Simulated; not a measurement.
# Ga3Mg3La3, PBE: a self-consistent calculation at fixed positions

Program: an electronic-structure code (development build), plane waves with its own PAW datasets. The cell matches entry 7222781 of the Crystallography Open Database, at 1.003 times its volume per atom.

## Input

Lengths are in Å, energies in eV and positions fractional. Keys for the starting density, mixing and convergence are left out.

```yaml
crystal:
  lattice:
    - [7.609451, 0.0, 0.0]
    - [-3.804725, 6.589982, 0.0]
    - [0.0, 0.0, 4.600505]
  atoms:
    - { symbol: Ga, position: [0.3333, 0.6667, 0.5] }
    - { symbol: Ga, position: [0.6667, 0.3333, 0.5] }
    - { symbol: Ga, position: [0.0, 0.0, 0.0] }
    - { symbol: Mg, position: [0.2415, 0.0, 0.5] }
    - { symbol: Mg, position: [0.7585, 0.7585, 0.5] }
    - { symbol: Mg, position: [0.0, 0.2415, 0.5] }
    - { symbol: La, position: [0.57829, 0.0, 0.0] }
    - { symbol: La, position: [0.42171, 0.42171, 0.0] }
    - { symbol: La, position: [0.0, 0.57829, 0.0] }
kpoints:
  mp_grid: { grid: [3, 3, 4], shift: [0.0, 0.0, 0.5] }
magnetization:
  spin_polarized: false
scf:
  occupations: { method: fermi_dirac }
  lower_state_search: "off"
hamiltonian:
  pseudopotentials: { kind: paw }
  xc: pbe
basis:
  ecutwfc: 420
```

## Result

- Free energy: -35875.2058 eV per cell, -3986.1340 eV per atom (its zero depends on the PAW datasets)
- Energy extrapolated to zero smearing: -35875.1474 eV per cell
- Valence electrons: 102
- k-points at the start of the run: 8
- Spin: not polarised

Electrons near each atom are the smooth valence density's integral over a sphere (radii in Å: Ga 1.40, Mg 1.40, La 1.40). The spheres may overlap, only waves up to 11 Å⁻¹ are summed, and the values aren't ionic charges.

| Atom | Electrons |
|---|---|
| Ga 1 | 12.04 |
| Ga 2 | 12.04 |
| Ga 3 | 12.01 |
| Mg 4 | 8.93 |
| Mg 5 | 8.93 |
| Mg 6 | 8.93 |
| La 7 | 8.22 |
| La 8 | 8.22 |
| La 9 | 8.22 |

Long-wave Fourier components of the smooth valence density, as its integral over the cell times exp(-iG·r), in electrons:

| h k l | d, Å | Re | Im |
|---|---|---|---|
| 0 1 0 | 6.590 | 3.41 | 0.00 |
| 1 0 0 | 6.590 | 3.41 | 0.00 |
| 1 -1 0 | 6.590 | 3.40 | 0.00 |
| 0 0 1 | 4.601 | -15.6 | 0.00 |
| 1 1 0 | 3.805 | 17.2 | -4.83 |
| 1 -2 0 | 3.805 | 17.2 | -4.83 |
| 2 -1 0 | 3.805 | 17.2 | 4.83 |
| 0 1 1 | 3.772 | 7.57 | 0.00 |
| 0 1 -1 | 3.772 | 7.57 | 0.00 |
| 1 0 1 | 3.772 | 7.57 | 0.00 |
| 1 0 -1 | 3.772 | 7.57 | 0.00 |
| 1 -1 1 | 3.772 | 7.58 | 0.00 |
| 1 -1 -1 | 3.772 | 7.58 | 0.00 |
| 0 2 0 | 3.295 | 2.30 | 0.00 |

This state isn't known to be the ground state.
